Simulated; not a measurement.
# Na2O10Ge2Ta2, r2SCAN: a self-consistent calculation at fixed positions

Program: an electronic-structure code (development build), plane waves with its own PAW datasets. The cell is strained, with displaced atoms. It was generated, and needn't be a real material.

## Input

Lengths are in Å, energies in eV and positions fractional. Keys for the starting density, mixing and convergence are left out.

```yaml
crystal:
  lattice:
    - [3.399334, 4.518995, -0.074936]
    - [3.433484, -4.545205, -0.034271]
    - [3.210404, 0.018813, -6.906279]
  atoms:
    - { symbol: Na, position: [0.345733, 0.691301, 0.256927] }
    - { symbol: Na, position: [0.693959, 0.330354, 0.739133] }
    - { symbol: O, position: [0.063426, 0.915837, 0.25007] }
    - { symbol: O, position: [0.95748, 0.077961, 0.754323] }
    - { symbol: Ge, position: [0.332688, 0.684769, 0.759103] }
    - { symbol: Ge, position: [0.670679, 0.319574, 0.268978] }
    - { symbol: O, position: [0.645589, 0.732468, 0.583239] }
    - { symbol: O, position: [0.262933, 0.357626, 0.90552] }
    - { symbol: O, position: [0.366709, 0.266873, 0.388117] }
    - { symbol: O, position: [0.753111, 0.626429, 0.090472] }
    - { symbol: Ta, position: [0.989454, 0.96552, 0.018658] }
    - { symbol: Ta, position: [0.987425, 7.9e-05, 0.501275] }
    - { symbol: O, position: [0.286254, 0.879305, 0.893084] }
    - { symbol: O, position: [0.101081, 0.712687, 0.604826] }
    - { symbol: O, position: [0.703227, 0.098129, 0.110877] }
    - { symbol: O, position: [0.891914, 0.304365, 0.383461] }
kpoints:
  mp_grid: { grid: [4, 4, 3], shift: [0.5, 0.0, 0.5] }
magnetization:
  spin_polarized: false
scf:
  occupations: { method: fermi_dirac }
  lower_state_search: "off"
hamiltonian:
  pseudopotentials: { kind: paw }
  xc: r2scan
basis:
  ecutwfc: 500
```

## Result

- Free energy: -37169.3549 eV per cell, -2323.0847 eV per atom (its zero depends on the PAW datasets)
- Energy extrapolated to zero smearing: -37169.3549 eV per cell
- Valence electrons: 132
- k-points at the start of the run: 24
- Spin: not polarised

Electrons near each atom are the smooth valence density's integral over a sphere (radii in Å: Na 1.40, O 0.95, Ge 1.40, Ta 1.40). The spheres may overlap, only waves up to 11 Å⁻¹ are summed, and the values aren't ionic charges.

| Atom | Electrons |
|---|---|
| Na 1 | 8.34 |
| Na 2 | 8.31 |
| O 3 | 5.83 |
| O 4 | 5.75 |
| Ge 5 | 14.33 |
| Ge 6 | 15.09 |
| O 7 | 5.81 |
| O 8 | 5.76 |
| O 9 | 5.94 |
| O 10 | 5.90 |
| Ta 11 | 11.99 |
| Ta 12 | 11.60 |
| O 13 | 5.87 |
| O 14 | 5.72 |
| O 15 | 5.73 |
| O 16 | 5.85 |

Long-wave Fourier components of the smooth valence density, as its integral over the cell times exp(-iG·r), in electrons:

| h k l | d, Å | Re | Im |
|---|---|---|---|
| 0 0 1 | 6.854 | -1.17 | -2.25 |
| 0 1 0 | 5.115 | 9.34 | 3.13 |
| 1 0 0 | 5.064 | 9.62 | 2.02 |
| 0 1 1 | 5.056 | -9.92 | 1.85 |
| 1 0 1 | 5.044 | 12.6 | -1.51 |
| 1 -1 0 | 4.532 | 2.12 | -2.26 |
| 1 -1 1 | 3.796 | -12.1 | -0.41 |
| 1 -1 -1 | 3.764 | 12.7 | 0.53 |
| 0 1 -1 | 3.538 | 16.3 | 3.80 |
| 1 0 -1 | 3.508 | -15.5 | -3.71 |
| 1 0 2 | 3.488 | 39.8 | -2.28 |
| 0 1 2 | 3.480 | 37.0 | -0.32 |
| 0 0 2 | 3.427 | -18.5 | 2.39 |
| 1 1 1 | 3.416 | 1.68 | 1.90 |

This state isn't known to be the ground state.
